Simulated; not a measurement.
# Hg2In4S9, a composed functional: a self-consistent calculation at fixed positions

Program: an electronic-structure code (development build), plane waves with its own PAW datasets. The cell is a crystal's, with a point defect. It was generated, and needn't be a real material.

## Input

Lengths are in Å, energies in eV and positions fractional. Keys for the starting density, mixing and convergence are left out.

```yaml
crystal:
  lattice:
    - [0.087499, 5.495236, 5.467135]
    - [5.568977, -0.047368, 5.602002]
    - [5.590073, 5.651199, -0.068464]
  atoms:
    - { symbol: Hg, position: [0.019955, 0.997229, 0.960796] }
    - { symbol: Hg, position: [0.268558, 0.255195, 0.221378] }
    - { symbol: In, position: [0.621239, 0.652268, 0.638651] }
    - { symbol: In, position: [0.141261, 0.622646, 0.610977] }
    - { symbol: In, position: [0.621599, 0.61885, 0.131735] }
    - { symbol: In, position: [0.621526, 0.127016, 0.638379] }
    - { symbol: S, position: [0.412077, 0.390896, 0.380705] }
    - { symbol: S, position: [0.395433, 0.880391, 0.868741] }
    - { symbol: S, position: [0.372682, 0.385891, 0.854054] }
    - { symbol: S, position: [0.877734, 0.420247, 0.858764] }
    - { symbol: S, position: [0.792284, 0.400955, 0.384815] }
    - { symbol: S, position: [0.83781, 0.873361, 0.85989] }
    - { symbol: S, position: [0.398821, 0.839445, 0.386166] }
    - { symbol: S, position: [0.85586, 0.852807, 0.403858] }
    - { symbol: S, position: [0.98195, 0.193864, 0.192526] }
kpoints:
  mp_grid: { grid: [3, 3, 3], shift: [0.0, 0.0, 0.5] }
magnetization:
  spin_polarized: false
scf:
  occupations: { method: fermi_dirac }
  lower_state_search: "off"
hamiltonian:
  pseudopotentials: { kind: paw }
  xc: { exchange: r2scan, correlation: pbesol }
total_charge: 1
basis:
  ecutwfc: 500
```

## Result

- Free energy: -58357.2639 eV per cell, -3890.4843 eV per atom (its zero depends on the PAW datasets)
- Energy extrapolated to zero smearing: -58357.2117 eV per cell
- Valence electrons: 145
- k-points at the start of the run: 14
- Spin: not polarised

Electrons near each atom are the smooth valence density's integral over a sphere (radii in Å: Hg 1.40, In 1.40, S 1.32). The spheres may overlap, only waves up to 11 Å⁻¹ are summed, and the values aren't ionic charges.

| Atom | Electrons |
|---|---|
| Hg 1 | 18.49 |
| Hg 2 | 18.47 |
| In 3 | 11.35 |
| In 4 | 11.26 |
| In 5 | 11.43 |
| In 6 | 11.35 |
| S 7 | 5.37 |
| S 8 | 5.42 |
| S 9 | 5.36 |
| S 10 | 5.31 |
| S 11 | 5.45 |
| S 12 | 5.34 |
| S 13 | 5.29 |
| S 14 | 5.29 |
| S 15 | 5.25 |

Long-wave Fourier components of the smooth valence density, as its integral over the cell times exp(-iG·r), in electrons:

| h k l | d, Å | Re | Im |
|---|---|---|---|
| 0 0 1 | 6.521 | 4.21 | 0.80 |
| 0 1 0 | 6.489 | 0.81 | -2.05 |
| 1 1 1 | 6.417 | -5.50 | -5.48 |
| 1 0 0 | 6.283 | -1.88 | -0.66 |
| 1 0 1 | 5.593 | 3.48 | -3.04 |
| 1 1 0 | 5.566 | 1.29 | -3.20 |
| 0 1 1 | 5.535 | -3.35 | -0.94 |
| 0 1 -1 | 4.019 | 33.7 | -10.9 |
| 1 1 2 | 3.974 | 25.9 | 12.1 |
| 1 2 1 | 3.949 | 27.9 | 10.8 |
| 1 0 -1 | 3.900 | 29.7 | -6.18 |
| 1 -1 0 | 3.896 | 31.3 | 1.44 |
| 2 1 1 | 3.875 | 30.0 | -3.12 |
| 1 0 2 | 3.417 | 19.3 | 22.2 |

This state isn't known to be the ground state.
